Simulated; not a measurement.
# Ta2Co6, PBE: a self-consistent calculation at fixed positions

Program: an electronic-structure code (development build), plane waves with its own PAW datasets. The cell is a known structure type with other elements put in, at an estimated volume. It was generated, and needn't be a real material.

## Input

Lengths are in Å, energies in eV and positions fractional. Keys for the starting density, mixing and convergence are left out.

```yaml
crystal:
  lattice:
    - [3.566557, 3.566557, 0.0]
    - [5.349836, 1.783279, -3.964791]
    - [1.783279, 5.349836, -3.964791]
  atoms:
    - { symbol: Ta, position: [0.0, 0.5, 0.5] }
    - { symbol: Ta, position: [0.5, 0.0, 0.0] }
    - { symbol: Co, position: [0.0, 0.0, 0.0], spin: 3.0 }
    - { symbol: Co, position: [0.5, 0.5, 0.5], spin: 3.0 }
    - { symbol: Co, position: [0.25, 0.0, 0.5], spin: 3.0 }
    - { symbol: Co, position: [0.75, 0.5, 0.0], spin: 3.0 }
    - { symbol: Co, position: [0.25, 0.5, 0.0], spin: 3.0 }
    - { symbol: Co, position: [0.75, 0.0, 0.5], spin: 3.0 }
kpoints:
  mp_grid: { grid: [6, 4, 4], shift: [0.5, 0.5, 0.5] }
magnetization:
  spin_polarized: true
scf:
  occupations: { method: fermi_dirac }
hamiltonian:
  pseudopotentials: { kind: paw }
  xc: pbe
basis:
  ecutwfc: 420
```

## Result

- Free energy: -50622.5712 eV per cell, -6327.8214 eV per atom (its zero depends on the PAW datasets)
- Energy extrapolated to zero smearing: -50622.4166 eV per cell
- Valence electrons: 128
- k-points at the start of the run: 30
- Spin: collinear
- Total spin moment of the cell: about 5.3 μB

Electrons near each atom are the smooth valence density's integral over a sphere (radii in Å: Ta 1.40, Co 1.39). The spheres may overlap, only waves up to 11 Å⁻¹ are summed, and the values aren't ionic charges. The spin moments are the program's own, from other spheres that don't overlap.

| Atom | Electrons | Spin moment, μB |
|---|---|---|
| Ta 1 | 11.44 | -0.20 |
| Ta 2 | 11.44 | -0.20 |
| Co 3 | 17.08 | 0.86 |
| Co 4 | 17.08 | 0.86 |
| Co 5 | 16.94 | 1.11 |
| Co 6 | 16.94 | 1.11 |
| Co 7 | 16.94 | 1.11 |
| Co 8 | 16.94 | 1.11 |

Long-wave Fourier components of the smooth valence density, as the integral over the cell of the density times exp(-iG·r), in electrons:

| h k l | d, Å | Re | Im |
|---|---|---|---|
| 0 1 1 | 3.965 | -11.2 | 0.00 |
| 1 0 1 | 3.253 | 11.9 | 0.00 |
| 1 1 0 | 3.253 | 11.9 | 0.00 |
| 1 1 2 | 3.253 | 11.9 | 0.00 |
| 1 2 1 | 3.253 | 11.9 | 0.00 |
| 2 2 2 | 2.522 | -12.4 | 0.00 |
| 0 1 -1 | 2.522 | -12.4 | 0.00 |
| 2 1 1 | 2.128 | 67.9 | 0.00 |
| 2 3 3 | 2.128 | 67.9 | 0.00 |
| 0 2 0 | 2.128 | 67.9 | 0.00 |
| 0 0 2 | 2.128 | 67.9 | 0.00 |
| 1 3 2 | 2.124 | 12.3 | 0.00 |
| 1 -1 0 | 2.124 | 12.4 | 0.00 |
| 1 0 -1 | 2.124 | 12.4 | 0.00 |

This state isn't known to be the ground state.
